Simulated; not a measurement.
# CuZr2Se3, a composed functional: a self-consistent calculation at fixed positions

Program: an electronic-structure code (development build), plane waves with its own PAW datasets. The cell is a known structure type with other elements put in, at an estimated volume. It was generated, and needn't be a real material.

## Input

Lengths are in Å, energies in eV and positions fractional. Keys for the starting density, mixing and convergence are left out.

```yaml
crystal:
  lattice:
    - [3.868477, 0.0, 0.0]
    - [0.0, 3.868477, 0.0]
    - [0.0, 0.0, 8.538354]
  atoms:
    - { symbol: Cu, position: [0.0, 0.0, 0.0] }
    - { symbol: Zr, position: [0.0, 0.5, 0.7365] }
    - { symbol: Zr, position: [0.5, 0.0, 0.2635] }
    - { symbol: Se, position: [0.5, 0.5, 0.0] }
    - { symbol: Se, position: [0.0, 0.5, 0.3835] }
    - { symbol: Se, position: [0.5, 0.0, 0.6165] }
kpoints:
  mp_grid: { grid: [5, 5, 2], shift: [0.0, 0.0, 0.0] }
magnetization:
  spin_polarized: false
scf:
  occupations: { method: fermi_dirac, width: 0.0118 }
  lower_state_search: "off"
hamiltonian:
  pseudopotentials: { kind: paw }
  xc: { exchange: r2scan, correlation: pbesol }
basis:
  ecutwfc: 500
```

## Result

- Free energy: -31498.6483 eV per cell, -5249.7747 eV per atom (its zero depends on the PAW datasets)
- Energy extrapolated to zero smearing: -31498.6472 eV per cell
- Valence electrons: 91
- k-points at the start of the run: 12
- Spin: not polarised

Electrons near each atom are the smooth valence density's integral over a sphere (radii in Å: Cu 1.40, Zr 1.40, Se 1.40). The spheres may overlap, only waves up to 11 Å⁻¹ are summed, and the values aren't ionic charges.

| Atom | Electrons |
|---|---|
| Cu 1 | 18.45 |
| Zr 2 | 9.72 |
| Zr 3 | 9.72 |
| Se 4 | 15.11 |
| Se 5 | 15.16 |
| Se 6 | 15.16 |

Long-wave Fourier components of the smooth valence density, as its integral over the cell times exp(-iG·r), in electrons:

| h k l | d, Å | Re | Im |
|---|---|---|---|
| 0 0 1 | 8.538 | 9.09 | 0.00 |
| 0 0 2 | 4.269 | 16.4 | 0.00 |
| 0 1 0 | 3.869 | 3.71 | 0.00 |
| 1 0 0 | 3.869 | 3.71 | 0.00 |
| 0 1 1 | 3.524 | 3.65 | 2.37 |
| 0 1 -1 | 3.524 | 3.65 | -2.37 |
| 1 0 1 | 3.524 | 3.65 | -2.37 |
| 1 0 -1 | 3.524 | 3.65 | 2.37 |
| 0 1 2 | 2.867 | 3.63 | -19.2 |
| 0 1 -2 | 2.867 | 3.63 | 19.2 |
| 1 0 2 | 2.867 | 3.63 | 19.2 |
| 1 0 -2 | 2.867 | 3.63 | -19.2 |
| 0 0 3 | 2.846 | 39.7 | 0.00 |
| 1 1 0 | 2.735 | -6.65 | 0.00 |

This state isn't known to be the ground state.
